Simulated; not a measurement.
# S6Cs4, LDA with spin-orbit coupling: a self-consistent calculation at fixed positions

Program: an electronic-structure code (development build), plane waves with its own PAW datasets. The cell is strained, with displaced atoms. It was generated, and needn't be a real material.

## Input

Lengths are in Å, energies in eV and positions fractional. Keys for the starting density, mixing and convergence are left out.

```yaml
crystal:
  lattice:
    - [3.824766, 5.421976, 0.003136]
    - [3.819854, -5.418513, 0.001584]
    - [-0.004964, -0.001151, -8.040766]
  atoms:
    - { symbol: S, position: [0.783897, 0.190979, 0.98719] }
    - { symbol: S, position: [0.213654, 0.796494, 0.497927] }
    - { symbol: Cs, position: [0.104142, 0.900266, 0.025447] }
    - { symbol: Cs, position: [0.896916, 0.1139, 0.532765] }
    - { symbol: S, position: [0.051016, 0.390609, 0.15101] }
    - { symbol: S, position: [0.949511, 0.607968, 0.647388] }
    - { symbol: S, position: [0.618309, 0.940258, 0.1437] }
    - { symbol: S, position: [0.385674, 0.04777, 0.654464] }
    - { symbol: Cs, position: [0.556127, 0.413676, 0.318901] }
    - { symbol: Cs, position: [0.425552, 0.571873, 0.808517] }
kpoints:
  mp_grid: { grid: [3, 3, 3], shift: [0.5, 0.5, 0.0] }
magnetization:
  noncollinear: true
  spin_orbit: true
scf:
  occupations: { method: fermi_dirac }
hamiltonian:
  pseudopotentials: { kind: paw_fr }
  xc: lda
basis:
  ecutwfc: 420
```

## Result

- Free energy: -27261.7363 eV per cell, -2726.1736 eV per atom (its zero depends on the PAW datasets)
- Energy extrapolated to zero smearing: -27261.7353 eV per cell
- Valence electrons: 72
- k-points at the start of the run: 14
- Spin: spinor wavefunctions, with every site's spin moment under 0.01 μB

Electrons near each atom are the smooth valence density's integral over a sphere (radii in Å: S 1.32, Cs 1.40). The spheres may overlap, only waves up to 11 Å⁻¹ are summed, and the values aren't ionic charges.

| Atom | Electrons |
|---|---|
| S 1 | 5.33 |
| S 2 | 5.39 |
| Cs 3 | 6.69 |
| Cs 4 | 6.69 |
| S 5 | 5.20 |
| S 6 | 5.28 |
| S 7 | 5.34 |
| S 8 | 5.34 |
| Cs 9 | 6.67 |
| Cs 10 | 6.67 |

Long-wave Fourier components of the smooth valence density, as its integral over the cell times exp(-iG·r), in electrons:

| h k l | d, Å | Re | Im |
|---|---|---|---|
| 0 0 1 | 8.041 | -0.18 | 1.03 |
| 1 0 0 | 6.250 | 2.77 | -0.66 |
| 0 1 0 | 6.245 | 3.69 | -0.55 |
| 1 -1 0 | 5.420 | -6.98 | 0.73 |
| 1 0 -1 | 4.938 | -4.96 | 1.56 |
| 0 1 -1 | 4.934 | 6.65 | -0.75 |
| 1 0 1 | 4.932 | 5.26 | 1.78 |
| 0 1 1 | 4.930 | -4.42 | -0.38 |
| 1 -1 -1 | 4.495 | -1.37 | 6.67 |
| 1 -1 1 | 4.494 | 2.40 | 5.41 |
| 0 0 2 | 4.020 | 5.05 | -10.6 |
| 1 1 0 | 3.822 | 10.9 | 0.61 |
| 1 1 -1 | 3.454 | -1.05 | 0.18 |
| 1 1 1 | 3.450 | 0.36 | 1.18 |

This state isn't known to be the ground state.
